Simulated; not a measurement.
# Co3B2Ce, r2SCAN: a self-consistent calculation at fixed positions

Program: an electronic-structure code (development build), plane waves with its own PAW datasets. The cell is strained, with displaced atoms. It was generated, and needn't be a real material.

## Input

Lengths are in Å, energies in eV and positions fractional. Keys for the starting density, mixing and convergence are left out.

```yaml
crystal:
  lattice:
    - [5.16749106, 0.03727588, 0.00017399]
    - [-2.5514637, 4.33794361, -0.02113038]
    - [0.00010444, -0.01458602, 2.991673]
  atoms:
    - { symbol: Co, position: [0.51949737, 0.01356419, 0.48302314], spin: 3.0 }
    - { symbol: Co, position: [0.5085204, 0.53180399, 0.52649648], spin: 3.0 }
    - { symbol: Co, position: [0.99521309, 0.50439894, 0.51232288], spin: -3.0 }
    - { symbol: B, position: [0.33552181, 0.66787811, 0.95607529] }
    - { symbol: B, position: [0.67934918, 0.36212417, 0.02639879] }
    - { symbol: Ce, position: [0.00056005, 0.01827178, 0.96203341], spin: 1.0 }
kpoints:
  mp_grid: { grid: [4, 4, 6], shift: [0.0, 0.5, 0.5] }
magnetization:
  spin_polarized: true
scf:
  occupations: { method: fermi_dirac, width: 0.0215 }
hamiltonian:
  pseudopotentials: { kind: paw }
  xc: r2scan
basis:
  ecutwfc: 500
```

## Result

- Free energy: -22299.2638 eV per cell, -3716.5440 eV per atom (its zero depends on the PAW datasets)
- Energy extrapolated to zero smearing: -22299.2615 eV per cell
- Valence electrons: 69
- k-points at the start of the run: 48
- Spin: collinear
- Total spin moment of the cell: about 0.7 μB

Electrons near each atom are the smooth valence density's integral over a sphere (radii in Å: Co 1.39, B 1.15, Ce 1.40). The spheres may overlap, only waves up to 11 Å⁻¹ are summed, and the values aren't ionic charges. The spin moments are the program's own, from other spheres that don't overlap.

| Atom | Electrons | Spin moment, μB |
|---|---|---|
| Co 1 | 17.30 | 0.60 |
| Co 2 | 17.46 | 0.54 |
| Co 3 | 17.37 | -0.79 |
| B 4 | 3.13 | -0.01 |
| B 5 | 2.99 | 0.00 |
| Ce 6 | 9.54 | 0.37 |

Long-wave Fourier components of the smooth valence density, as its integral over the cell times exp(-iG·r), in electrons:

| h k l | d, Å | Re | Im |
|---|---|---|---|
| 1 0 0 | 4.473 | -9.04 | 3.12 |
| 1 -1 0 | 4.416 | -9.26 | 2.61 |
| 0 1 0 | 4.356 | -9.38 | 1.44 |
| 0 0 1 | 2.992 | -30.5 | 2.99 |
| 2 -1 0 | 2.583 | -6.34 | -3.59 |
| 1 1 0 | 2.548 | -6.50 | -1.18 |
| 1 -2 0 | 2.516 | -5.87 | -2.49 |
| 1 0 -1 | 2.492 | 12.7 | -3.12 |
| 1 -1 1 | 2.483 | 12.8 | 1.71 |
| 1 0 1 | 2.481 | 13.5 | -1.44 |
| 0 1 -1 | 2.477 | 13.6 | 1.45 |
| 1 -1 -1 | 2.471 | 14.1 | -3.98 |
| 0 1 1 | 2.455 | 11.9 | -5.06 |
| 2 0 0 | 2.236 | 32.4 | -2.92 |

A later search on this cell and these settings reached a state 5.6 meV per atom lower, so the state above isn't the ground state. An open f shell has many self-consistent states, and a run often ends in a higher one.
